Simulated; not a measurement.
# Se2CuSc, PBE with spin-orbit coupling: a self-consistent calculation at fixed positions

Program: an electronic-structure code (development build), plane waves with its own PAW datasets. The cell is a known structure type with other elements put in, then strained and with its atoms displaced. It was generated, and needn't be a real material.

## Input

Lengths are in Å, energies in eV and positions fractional. Keys for the starting density, mixing and convergence are left out.

```yaml
crystal:
  lattice:
    - [2.039333, 3.257327, 0.033381]
    - [-2.04463, 3.260384, -0.098081]
    - [0.21473, -0.061015, 6.429853]
  atoms:
    - { symbol: Se, position: [0.356538, 0.322898, 0.774805] }
    - { symbol: Se, position: [0.688025, 0.619938, 0.254793] }
    - { symbol: Cu, position: [0.282583, 0.337468, 0.422311], spin: 1, spin_axis: [0.03338, -0.00948, 0.9994] }
    - { symbol: Sc, position: [0.954069, 0.003243, 0.01695] }
kpoints:
  mp_grid: { grid: [5, 5, 3], shift: [0.5, 0.0, 0.0] }
magnetization:
  noncollinear: true
  spin_orbit: true
scf:
  occupations: { method: fermi_dirac }
hamiltonian:
  pseudopotentials: { kind: paw_fr }
  xc: pbe
basis:
  ecutwfc: 420
```

## Result

- Free energy: -19703.9557 eV per cell, -4925.9889 eV per atom (its zero depends on the PAW datasets)
- Energy extrapolated to zero smearing: -19703.9550 eV per cell
- Valence electrons: 62
- k-points at the start of the run: 75
- Spin: spinor wavefunctions, with every site's spin moment under 0.01 μB

Electrons near each atom are the smooth valence density's integral over a sphere (radii in Å: Se 1.40, Cu 1.40, Sc 1.40). The spheres may overlap, only waves up to 11 Å⁻¹ are summed, and the values aren't ionic charges.

| Atom | Electrons |
|---|---|
| Se 1 | 15.15 |
| Se 2 | 15.27 |
| Cu 3 | 18.58 |
| Sc 4 | 9.55 |

Long-wave Fourier components of the smooth valence density, as its integral over the cell times exp(-iG·r), in electrons:

| h k l | d, Å | Re | Im |
|---|---|---|---|
| 0 0 1 | 6.419 | -4.53 | -9.39 |
| 0 1 0 | 3.458 | -15.0 | -15.8 |
| 1 0 0 | 3.456 | -8.27 | -11.4 |
| 1 1 0 | 3.258 | -13.5 | 11.7 |
| 0 0 2 | 3.209 | -7.31 | 15.2 |
| 0 1 -1 | 3.131 | 1.09 | 2.96 |
| 1 0 1 | 3.102 | 20.2 | 11.1 |
| 1 0 -1 | 2.987 | -4.40 | 14.5 |
| 0 1 1 | 2.964 | 23.4 | 15.1 |
| 1 1 -1 | 2.928 | 29.3 | -8.86 |
| 1 1 1 | 2.883 | -0.20 | -1.69 |
| 0 1 -2 | 2.433 | 0.51 | 3.65 |
| 1 0 2 | 2.406 | 24.9 | -12.6 |
| 1 1 -2 | 2.309 | 15.2 | 16.8 |

This state isn't known to be the ground state.
